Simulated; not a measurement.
# ReCoO6Sr2, PBE +U: a self-consistent calculation at fixed positions

Program: an electronic-structure code (development build), plane waves with its own PAW datasets. The cell is a known structure type with other elements put in, at an estimated volume. It was generated, and needn't be a real material.

## Input

Lengths are in Å, energies in eV and positions fractional. Keys for the starting density, mixing and convergence are left out.

```yaml
crystal:
  lattice:
    - [0.0, 5.599098, 0.0]
    - [5.599098, 0.0, 0.0]
    - [2.799549, 2.799549, -3.99743]
  atoms:
    - { symbol: Re, position: [0.5, 0.5, 0.0], spin: 2.0 }
    - { symbol: Co, position: [0.0, 0.0, 0.0], spin: -3.0 }
    - { symbol: O, position: [0.2277, 0.2861, 0.0] }
    - { symbol: O, position: [0.2861, 0.7723, 0.0] }
    - { symbol: O, position: [0.7723, 0.7139, 0.0] }
    - { symbol: O, position: [0.7139, 0.2277, 0.0] }
    - { symbol: O, position: [0.2571, 0.2571, 0.4858] }
    - { symbol: O, position: [0.7429, 0.7429, 0.5142] }
    - { symbol: Sr, position: [0.75, 0.25, 0.5] }
    - { symbol: Sr, position: [0.25, 0.75, 0.5] }
kpoints:
  mp_grid: { grid: [4, 4, 5], shift: [0.0, 0.0, 0.0] }
magnetization:
  spin_polarized: true
  magnetic_field: 91.61
scf:
  occupations: { method: cold, width: 0.1368 }
hamiltonian:
  pseudopotentials: { kind: paw }
  xc: pbe
  hubbard:
    projectors: all-electron-ortho-atomic
    sites:
      - { species: Co, l: d, u_eff: 2.98 }
      - { species: Re, l: d, u_eff: 3.32 }
basis:
  ecutwfc: 420
```

## Result

- Free energy: -26488.1568 eV per cell, -2648.8157 eV per atom (its zero depends on the PAW datasets)
- Energy extrapolated to zero smearing: -26488.1568 eV per cell
- Valence electrons: 88
- k-points at the start of the run: 42
- Spin: collinear
- Total spin moment of the cell: about 2.0 μB

Electrons near each atom are the smooth valence density's integral over a sphere (radii in Å: Re 1.40, Co 1.39, O 0.95, Sr 1.40). The spheres may overlap, only waves up to 11 Å⁻¹ are summed, and the values aren't ionic charges. The spin moments are the program's own, from other spheres that don't overlap.

| Atom | Electrons | Spin moment, μB |
|---|---|---|
| Re 1 | 14.50 | -0.45 |
| Co 2 | 16.66 | 2.54 |
| O 3 | 5.74 | 0.02 |
| O 4 | 5.74 | 0.02 |
| O 5 | 5.74 | 0.02 |
| O 6 | 5.74 | 0.02 |
| O 7 | 5.73 | 0.02 |
| O 8 | 5.73 | 0.02 |
| Sr 9 | 8.03 | 0.00 |
| Sr 10 | 8.03 | 0.00 |

Long-wave Fourier components of the smooth valence density, as its integral over the cell times exp(-iG·r), in electrons:

| h k l | d, Å | Re | Im |
|---|---|---|---|
| 0 1 0 | 4.586 | 2.16 | 0.00 |
| 0 1 1 | 4.586 | 2.12 | 0.00 |
| 1 0 0 | 4.586 | 2.12 | 0.00 |
| 1 0 1 | 4.586 | 2.12 | 0.00 |
| 0 0 1 | 3.997 | 22.2 | 0.00 |
| 1 1 1 | 3.959 | 21.4 | 0.00 |
| 1 -1 0 | 3.959 | 21.4 | 0.00 |
| 1 1 0 | 2.813 | 18.8 | 0.00 |
| 1 1 2 | 2.813 | 18.9 | 0.00 |
| 1 -1 1 | 2.813 | 18.8 | 0.00 |
| 1 -1 -1 | 2.813 | 18.9 | 0.00 |
| 0 2 1 | 2.800 | 20.5 | 0.00 |
| 2 0 1 | 2.800 | 20.6 | 0.00 |
| 0 1 2 | 2.406 | 5.16 | 0.00 |

This state isn't known to be the ground state.
